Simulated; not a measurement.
# GdPd3Te, PBE: a self-consistent calculation at fixed positions

Program: an electronic-structure code (development build), plane waves with its own PAW datasets. The cell is a known structure type with other elements put in, at an estimated volume. It was generated, and needn't be a real material.

## Input

Lengths are in Å, energies in eV and positions fractional. Keys for the starting density, mixing and convergence are left out.

```yaml
crystal:
  lattice:
    - [4.543541, 0.0, 0.0]
    - [0.0, 4.543541, 0.0]
    - [0.0, 0.0, 4.543541]
  atoms:
    - { symbol: Gd, position: [0.0, 0.0, 0.0] }
    - { symbol: Pd, position: [0.0, 0.5, 0.5] }
    - { symbol: Pd, position: [0.5, 0.0, 0.5] }
    - { symbol: Pd, position: [0.5, 0.5, 0.0] }
    - { symbol: Te, position: [0.5, 0.5, 0.5] }
kpoints:
  mp_grid: { grid: [4, 4, 4], shift: [0.5, 0.5, 0.5] }
magnetization:
  spin_polarized: false
scf:
  occupations: { method: fermi_dirac }
  lower_state_search: "off"
hamiltonian:
  pseudopotentials: { kind: paw }
  xc: pbe
basis:
  ecutwfc: 420
```

## Result

- Free energy: -37222.1988 eV per cell, -7444.4398 eV per atom (its zero depends on the PAW datasets)
- Energy extrapolated to zero smearing: -37221.7294 eV per cell
- Valence electrons: 88
- k-points at the start of the run: 4
- Spin: not polarised

Electrons near each atom are the smooth valence density's integral over a sphere (radii in Å: Gd 1.40, Pd 1.40, Te 1.40). The spheres may overlap, only waves up to 11 Å⁻¹ are summed, and the values aren't ionic charges.

| Atom | Electrons |
|---|---|
| Gd 1 | 15.77 |
| Pd 2 | 17.84 |
| Pd 3 | 17.84 |
| Pd 4 | 17.84 |
| Te 5 | 15.58 |

Long-wave Fourier components of the smooth valence density, as its integral over the cell times exp(-iG·r), in electrons:

| h k l | d, Å | Re | Im |
|---|---|---|---|
| 0 0 1 | 4.543 | -13.3 | 0.00 |
| 0 1 0 | 4.543 | -13.3 | 0.00 |
| 1 0 0 | 4.543 | -13.3 | 0.00 |
| 0 1 1 | 3.213 | 8.71 | 0.00 |
| 0 1 -1 | 3.213 | 8.71 | 0.00 |
| 1 0 1 | 3.213 | 8.71 | 0.00 |
| 1 0 -1 | 3.213 | 8.71 | 0.00 |
| 1 1 0 | 3.213 | 8.71 | 0.00 |
| 1 -1 0 | 3.213 | 8.71 | 0.00 |
| 1 1 1 | 2.623 | 32.2 | 0.00 |
| 1 1 -1 | 2.623 | 32.2 | 0.00 |
| 1 -1 1 | 2.623 | 32.2 | 0.00 |
| 1 -1 -1 | 2.623 | 32.2 | 0.00 |
| 0 0 2 | 2.272 | 41.5 | 0.00 |

This state isn't known to be the ground state.
